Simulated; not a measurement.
# Ba2Ge2Hf2, a composed functional: a self-consistent calculation at fixed positions

Program: an electronic-structure code (development build), plane waves with its own PAW datasets. The cell is a known structure type with other elements put in, at an estimated volume, with no exact symmetry. It was generated, and needn't be a real material.

## Input

Lengths are in Å, energies in eV and positions fractional. Keys for the starting density, mixing and convergence are left out.

```yaml
crystal:
  lattice:
    - [4.79760208, 0.05712994, 0.01978403]
    - [-2.34932457, 3.89997387, -0.1447397]
    - [0.03956807, -0.31141709, 8.614064]
  atoms:
    - { symbol: Ba, position: [0.986046, 0.998734, 0.998894] }
    - { symbol: Ba, position: [0.998372, 0.998, 0.494408] }
    - { symbol: Ge, position: [0.358598, 0.678669, 0.757558] }
    - { symbol: Ge, position: [0.64057, 0.320983, 0.249391] }
    - { symbol: Hf, position: [0.336881, 0.655836, 0.255597] }
    - { symbol: Hf, position: [0.644391, 0.327158, 0.752201] }
kpoints:
  mp_grid: { grid: [4, 5, 2], shift: [0.0, 0.0, 0.5] }
magnetization:
  spin_polarized: false
scf:
  occupations: { method: fermi_dirac }
  lower_state_search: "off"
hamiltonian:
  pseudopotentials: { kind: paw }
  xc: { exchange: { rpbe: 0.22, b88: 0.78 }, correlation: pbe }
basis:
  ecutwfc: 420
```

## Result

- Free energy: -52051.2125 eV per cell, -8675.2021 eV per atom (its zero depends on the PAW datasets)
- Energy extrapolated to zero smearing: -52051.1024 eV per cell
- Valence electrons: 100
- k-points at the start of the run: 20
- Spin: not polarised

Electrons near each atom are the smooth valence density's integral over a sphere (radii in Å: Ba 1.40, Ge 1.40, Hf 1.40). The spheres may overlap, only waves up to 11 Å⁻¹ are summed, and the values aren't ionic charges.

| Atom | Electrons |
|---|---|
| Ba 1 | 7.48 |
| Ba 2 | 7.47 |
| Ge 3 | 13.17 |
| Ge 4 | 13.16 |
| Hf 5 | 24.02 |
| Hf 6 | 24.02 |

Long-wave Fourier components of the smooth valence density, as its integral over the cell times exp(-iG·r), in electrons:

| h k l | d, Å | Re | Im |
|---|---|---|---|
| 0 0 1 | 8.598 | 0.17 | -0.25 |
| 0 0 2 | 4.299 | -53.4 | 3.53 |
| 1 0 0 | 4.138 | -27.0 | -0.89 |
| 1 -1 0 | 4.047 | -15.8 | 0.31 |
| 0 1 0 | 3.920 | -19.9 | -1.00 |
| 1 0 -1 | 3.771 | 15.2 | 2.83 |
| 1 -1 1 | 3.726 | 15.9 | -0.02 |
| 1 0 1 | 3.688 | -15.4 | -1.18 |
| 0 1 -1 | 3.666 | -13.8 | -2.05 |
| 1 -1 -1 | 3.600 | -15.7 | -0.09 |
| 0 1 1 | 3.476 | 13.4 | 1.21 |
| 1 0 -2 | 3.025 | 37.6 | 2.66 |
| 1 -1 2 | 3.015 | 27.9 | -0.37 |
| 0 1 -2 | 3.004 | 34.5 | 2.09 |

This state isn't known to be the ground state.
